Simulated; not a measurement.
# CuO4Gd2, a composed functional: a self-consistent calculation at fixed positions

Program: an electronic-structure code (development build), plane waves with its own PAW datasets. The cell matches entry 2020198 of the Crystallography Open Database, at 1.009 times its volume per atom.

## Input

Lengths are in Å, energies in eV and positions fractional. Keys for the starting density, mixing and convergence are left out.

```yaml
crystal:
  lattice:
    - [-1.95188391, 1.95188391, 5.95695711]
    - [1.95188391, -1.95188391, 5.95695711]
    - [1.95188391, 1.95188391, -5.95695711]
  atoms:
    - { symbol: Cu, position: [0.0, 0.0, 0.0] }
    - { symbol: O, position: [0.5, 0.0, 0.5] }
    - { symbol: O, position: [0.0, 0.5, 0.5] }
    - { symbol: O, position: [0.75, 0.25, 0.5] }
    - { symbol: O, position: [0.25, 0.75, 0.5] }
    - { symbol: Gd, position: [0.34916, 0.34916, 0.0] }
    - { symbol: Gd, position: [0.65084, 0.65084, 0.0] }
kpoints:
  mp_grid: { grid: [5, 5, 6], shift: [0.5, 0.5, 0.0] }
magnetization:
  spin_polarized: false
scf:
  occupations: { method: fermi_dirac }
hamiltonian:
  pseudopotentials: { kind: paw }
  xc: { exchange: r2scan, correlation: pbesol }
basis:
  ecutwfc: 500
```

## Result

- Free energy: -27623.5174 eV per cell, -3946.2168 eV per atom (its zero depends on the PAW datasets)
- Energy extrapolated to zero smearing: -27623.3764 eV per cell
- Valence electrons: 79
- k-points at the start of the run: 76 (the crystal's symmetry wasn't imposed)
- Spin: not polarised

Electrons near each atom are the smooth valence density's integral over a sphere (radii in Å: Cu 1.40, O 0.95, Gd 1.40). The spheres may overlap, only waves up to 11 Å⁻¹ are summed, and the values aren't ionic charges.

| Atom | Electrons |
|---|---|
| Cu 1 | 19.05 |
| O 2 | 5.69 |
| O 3 | 5.70 |
| O 4 | 5.77 |
| O 5 | 5.77 |
| Gd 6 | 15.80 |
| Gd 7 | 15.80 |

Long-wave Fourier components of the smooth valence density, as its integral over the cell times exp(-iG·r), in electrons:

| h k l | d, Å | Re | Im |
|---|---|---|---|
| 1 1 -1 | 5.957 | 7.71 | 0.00 |
| 1 0 -1 | 3.710 | 1.38 | 0.00 |
| 0 1 -1 | 3.710 | 1.38 | 0.00 |
| 0 1 0 | 3.710 | 1.38 | 0.00 |
| 1 0 0 | 3.710 | 1.37 | 0.00 |
| 2 2 -2 | 2.978 | 16.0 | 0.00 |
| 2 1 -2 | 2.784 | 32.7 | 0.00 |
| 1 2 -2 | 2.784 | 32.7 | 0.00 |
| 1 2 -1 | 2.784 | 32.7 | 0.00 |
| 2 1 -1 | 2.784 | 32.7 | 0.00 |
| 1 -1 0 | 2.760 | 16.1 | 0.00 |
| 0 0 1 | 2.760 | 16.0 | 0.00 |
| 2 0 -1 | 2.505 | 7.77 | 0.00 |
| 1 1 -2 | 2.505 | 7.76 | 0.00 |

This state isn't known to be the ground state.
